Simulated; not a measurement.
# O3LaV, HSE06: a self-consistent calculation at fixed positions

Program: an electronic-structure code (development build), plane waves with its own PAW datasets. The cell is strained, with displaced atoms. It was generated, and needn't be a real material.

## Input

Lengths are in Å, energies in eV and positions fractional. Keys for the starting density, mixing and convergence are left out.

```yaml
crystal:
  lattice:
    - [3.937278, 0.04488, -0.175727]
    - [0.04488, 3.936176, -0.040191]
    - [-0.175727, -0.040191, 4.019789]
  atoms:
    - { symbol: O, position: [0.549482, 0.425235, 0.947219], spin: 0.0 }
    - { symbol: O, position: [0.03196, 0.517615, 0.481772], spin: 0.0 }
    - { symbol: O, position: [0.471631, 0.966902, 0.511842], spin: 0.0 }
    - { symbol: La, position: [0.068865, 0.009842, 0.012345], spin: 0.0 }
    - { symbol: V, position: [0.478378, 0.545945, 0.516967], spin: 2.0 }
kpoints:
  mp_grid: { grid: [5, 5, 5], shift: [0, 0, 0] }
magnetization:
  spin_polarized: true
scf:
  occupations: { method: fermi_dirac, width: 0.0177 }
hamiltonian:
  pseudopotentials: { kind: paw }
  xc: hse06
basis:
  ecutwfc: 420
```

## Result

- Free energy: -10873.1059 eV per cell, -2174.6212 eV per atom (its zero depends on the PAW datasets)
- Energy extrapolated to zero smearing: -10873.1059 eV per cell
- Valence electrons: 42
- k-points at the start of the run: 63
- Spin: collinear
- Total spin moment of the cell: about 2.0 μB

Electrons near each atom are the smooth valence density's integral over a sphere (radii in Å: O 0.95, La 1.40, V 1.40). The spheres may overlap, only waves up to 11 Å⁻¹ are summed, and the values aren't ionic charges. The spin moments are the program's own, from other spheres that don't overlap.

| Atom | Electrons | Spin moment, μB |
|---|---|---|
| O 1 | 5.77 | 0.02 |
| O 2 | 5.81 | 0.03 |
| O 3 | 5.90 | 0.01 |
| La 4 | 8.08 | 0.04 |
| V 5 | 14.19 | 1.19 |

Long-wave Fourier components of the smooth valence density, as its integral over the cell times exp(-iG·r), in electrons:

| h k l | d, Å | Re | Im |
|---|---|---|---|
| 0 0 1 | 4.007 | -9.33 | 2.08 |
| 0 1 0 | 3.935 | -8.35 | 1.70 |
| 1 0 0 | 3.925 | -9.35 | -4.13 |
| 1 0 -1 | 2.936 | 8.05 | 5.90 |
| 0 1 -1 | 2.834 | 7.15 | -4.27 |
| 1 1 0 | 2.809 | 7.06 | -2.54 |
| 0 1 1 | 2.782 | 7.72 | -7.24 |
| 1 -1 0 | 2.749 | 4.75 | -0.53 |
| 1 0 1 | 2.689 | 6.18 | -0.64 |
| 1 1 -1 | 2.388 | 5.95 | -1.23 |
| 1 -1 -1 | 2.320 | 5.32 | -8.04 |
| 1 1 1 | 2.222 | 5.35 | 2.65 |
| 1 -1 1 | 2.218 | 5.83 | -4.75 |
| 0 0 2 | 2.004 | 15.4 | 0.73 |

This state isn't known to be the ground state. A hybrid can settle in a wrong state on a partly filled d or f shell, so these values are doubtful.
